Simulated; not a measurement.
# Se2Ti, a composed functional: a self-consistent calculation at fixed positions

Program: an electronic-structure code (development build), plane waves with its own PAW datasets. The cell is a known structure type with other elements put in, then strained and with its atoms displaced. It was generated, and needn't be a real material.

## Input

Lengths are in Å, energies in eV and positions fractional. Keys for the starting density, mixing and convergence are left out.

```yaml
crystal:
  lattice:
    - [3.576938, 0.036273, -0.022497]
    - [-1.757056, 3.122832, -0.066956]
    - [-0.03755, -0.150726, 6.231691]
  atoms:
    - { symbol: Se, position: [0.345716, 0.690772, 0.260892] }
    - { symbol: Se, position: [0.639524, 0.346129, 0.776788] }
    - { symbol: Ti, position: [0.061027, 0.976597, 0.994638] }
kpoints:
  mp_grid: { grid: [6, 6, 3], shift: [0.5, 0.0, 0.5] }
magnetization:
  spin_polarized: false
scf:
  occupations: { method: fermi_dirac }
  lower_state_search: "off"
hamiltonian:
  pseudopotentials: { kind: paw }
  xc: { exchange: r2scan, correlation: pbesol }
basis:
  ecutwfc: 500
```

## Result

- Free energy: -13479.7425 eV per cell, -4493.2475 eV per atom (its zero depends on the PAW datasets)
- Energy extrapolated to zero smearing: -13479.7417 eV per cell
- Valence electrons: 44
- k-points at the start of the run: 54
- Spin: not polarised

Electrons near each atom are the smooth valence density's integral over a sphere (radii in Å: Se 1.40, Ti 1.40). The spheres may overlap, only waves up to 11 Å⁻¹ are summed, and the values aren't ionic charges.

| Atom | Electrons |
|---|---|
| Se 1 | 15.06 |
| Se 2 | 15.26 |
| Ti 3 | 10.96 |

Long-wave Fourier components of the smooth valence density, as its integral over the cell times exp(-iG·r), in electrons:

| h k l | d, Å | Re | Im |
|---|---|---|---|
| 0 0 1 | 6.226 | 11.7 | 0.14 |
| 0 1 0 | 3.138 | -3.10 | 2.31 |
| 1 0 0 | 3.134 | -6.62 | -3.42 |
| 0 0 2 | 3.113 | -14.2 | 5.70 |
| 1 -1 0 | 3.081 | -2.90 | -5.30 |
| 0 1 -1 | 2.859 | -12.3 | 0.76 |
| 1 0 -1 | 2.839 | 22.1 | -0.13 |
| 1 -1 1 | 2.777 | 24.2 | -2.44 |
| 1 0 1 | 2.761 | -10.8 | -1.12 |
| 0 1 1 | 2.748 | 23.7 | -2.91 |
| 1 -1 -1 | 2.746 | -12.7 | -8.94 |
| 0 1 -2 | 2.266 | 12.0 | 1.28 |
| 1 0 -2 | 2.248 | 16.4 | 0.94 |
| 1 -1 2 | 2.205 | 13.6 | -2.92 |

This state isn't known to be the ground state.
